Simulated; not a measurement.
# LiCa15O16, r2SCAN: a self-consistent calculation at fixed positions

Program: an electronic-structure code (development build), plane waves with its own PAW datasets. The cell is a crystal's, with a point defect. It was generated, and needn't be a real material.

## Input

Lengths are in Å, energies in eV and positions fractional. Keys for the starting density, mixing and convergence are left out.

```yaml
crystal:
  lattice:
    - [-4.80486155, 4.80486155, 4.80486155]
    - [4.80486155, -4.80486155, 4.80486155]
    - [4.80486155, 4.80486155, -4.80486155]
  atoms:
    - { symbol: Li, position: [0.0, 0.0, 0.0] }
    - { symbol: Ca, position: [0.0, 0.25, 0.75] }
    - { symbol: Ca, position: [0.0, 0.5, 0.5] }
    - { symbol: Ca, position: [0.0, 0.75, 0.25] }
    - { symbol: Ca, position: [0.25, 0.0, 0.75] }
    - { symbol: Ca, position: [0.25, 0.25, 0.5] }
    - { symbol: Ca, position: [0.25, 0.5, 0.25] }
    - { symbol: Ca, position: [0.25, 0.75, 0.0] }
    - { symbol: Ca, position: [0.5, 0.0, 0.5] }
    - { symbol: Ca, position: [0.5, 0.25, 0.25] }
    - { symbol: Ca, position: [0.5, 0.5, 0.0] }
    - { symbol: Ca, position: [0.5, 0.75, 0.75] }
    - { symbol: Ca, position: [0.75, 0.0, 0.25] }
    - { symbol: Ca, position: [0.75, 0.25, 0.0] }
    - { symbol: Ca, position: [0.75, 0.5, 0.75] }
    - { symbol: Ca, position: [0.75, 0.75, 0.5] }
    - { symbol: O, position: [0.5, 0.5, 0.5] }
    - { symbol: O, position: [0.5, 0.75, 0.25] }
    - { symbol: O, position: [0.5, 0.0, 0.0] }
    - { symbol: O, position: [0.5, 0.25, 0.75] }
    - { symbol: O, position: [0.75, 0.5, 0.25] }
    - { symbol: O, position: [0.752243366, 0.752243366, 0.0], spin: 0.1667 }
    - { symbol: O, position: [0.752243366, 0.0, 0.752243366], spin: 0.1667 }
    - { symbol: O, position: [0.75, 0.25, 0.5] }
    - { symbol: O, position: [0.0, 0.5, 0.0] }
    - { symbol: O, position: [0.0, 0.752243366, 0.752243366], spin: 0.1667 }
    - { symbol: O, position: [0.0, 0.0, 0.5] }
    - { symbol: O, position: [0.0, 0.247756634, 0.247756634], spin: 0.1667 }
    - { symbol: O, position: [0.25, 0.5, 0.75] }
    - { symbol: O, position: [0.25, 0.75, 0.5] }
    - { symbol: O, position: [0.247756634, 0.0, 0.247756634], spin: 0.1667 }
    - { symbol: O, position: [0.247756634, 0.247756634, 0.0], spin: 0.1667 }
kpoints:
  mp_grid: { grid: [3, 3, 3], shift: [0.0, 0.0, 0.0] }
magnetization:
  spin_polarized: true
scf:
  occupations: { method: fermi_dirac }
hamiltonian:
  pseudopotentials: { kind: paw }
  xc: r2scan
basis:
  ecutwfc: 500
```

## Result

- Free energy: -36684.1243 eV per cell, -1146.3789 eV per atom (its zero depends on the PAW datasets)
- Energy extrapolated to zero smearing: -36683.9779 eV per cell
- Valence electrons: 249
- k-points at the start of the run: 4
- Spin: collinear

Electrons near each atom are the smooth valence density's integral over a sphere (radii in Å: Li 1.40, Ca 1.40, O 0.95). The spheres may overlap, only waves up to 11 Å⁻¹ are summed, and the values aren't ionic charges. The spin moments are the program's own, from other spheres that don't overlap.

| Atom | Electrons | Spin moment, μB |
|---|---|---|
| Li 1 | 2.61 | 0.00 |
| Ca 2 | 8.63 | 0.00 |
| Ca 3 | 8.63 | 0.00 |
| Ca 4 | 8.63 | 0.00 |
| Ca 5 | 8.63 | 0.00 |
| Ca 6 | 8.63 | 0.00 |
| Ca 7 | 8.63 | 0.00 |
| Ca 8 | 8.63 | 0.00 |
| Ca 9 | 8.63 | 0.00 |
| Ca 10 | 8.63 | 0.00 |
| Ca 11 | 8.63 | 0.00 |
| Ca 12 | 8.63 | 0.00 |
| Ca 13 | 8.63 | 0.00 |
| Ca 14 | 8.63 | 0.00 |
| Ca 15 | 8.63 | 0.00 |
| Ca 16 | 8.63 | 0.00 |
| O 17 | 5.70 | 0.00 |
| O 18 | 5.70 | 0.01 |
| O 19 | 5.70 | 0.00 |
| O 20 | 5.70 | 0.01 |
| O 21 | 5.70 | 0.01 |
| O 22 | 5.65 | 0.04 |
| O 23 | 5.65 | 0.04 |
| O 24 | 5.70 | 0.01 |
| O 25 | 5.70 | 0.00 |
| O 26 | 5.65 | 0.04 |
| O 27 | 5.70 | 0.00 |
| O 28 | 5.65 | 0.04 |
| O 29 | 5.70 | 0.01 |
| O 30 | 5.70 | 0.01 |
| O 31 | 5.65 | 0.04 |
| O 32 | 5.65 | 0.04 |

Long-wave Fourier components of the smooth valence density, as its integral over the cell times exp(-iG·r), in electrons:

| h k l | d, Å | Re | Im |
|---|---|---|---|
| 0 0 1 | 6.795 | -5.63 | 0.00 |
| 0 1 0 | 6.795 | -5.63 | 0.00 |
| 0 1 -1 | 6.795 | -5.63 | 0.00 |
| 1 0 0 | 6.795 | -5.63 | 0.00 |
| 1 0 -1 | 6.795 | -5.63 | 0.00 |
| 1 -1 0 | 6.795 | -5.63 | 0.00 |
| 1 1 -1 | 4.805 | -5.29 | 0.00 |
| 1 -1 1 | 4.805 | -5.29 | 0.00 |
| 1 -1 -1 | 4.805 | -5.29 | 0.00 |
| 0 1 1 | 3.923 | -4.41 | 0.00 |
| 0 1 -2 | 3.923 | -4.41 | 0.00 |
| 0 2 -1 | 3.923 | -4.41 | 0.00 |
| 1 0 1 | 3.923 | -4.41 | 0.00 |
| 1 0 -2 | 3.923 | -4.41 | 0.00 |

This state isn't known to be the ground state.
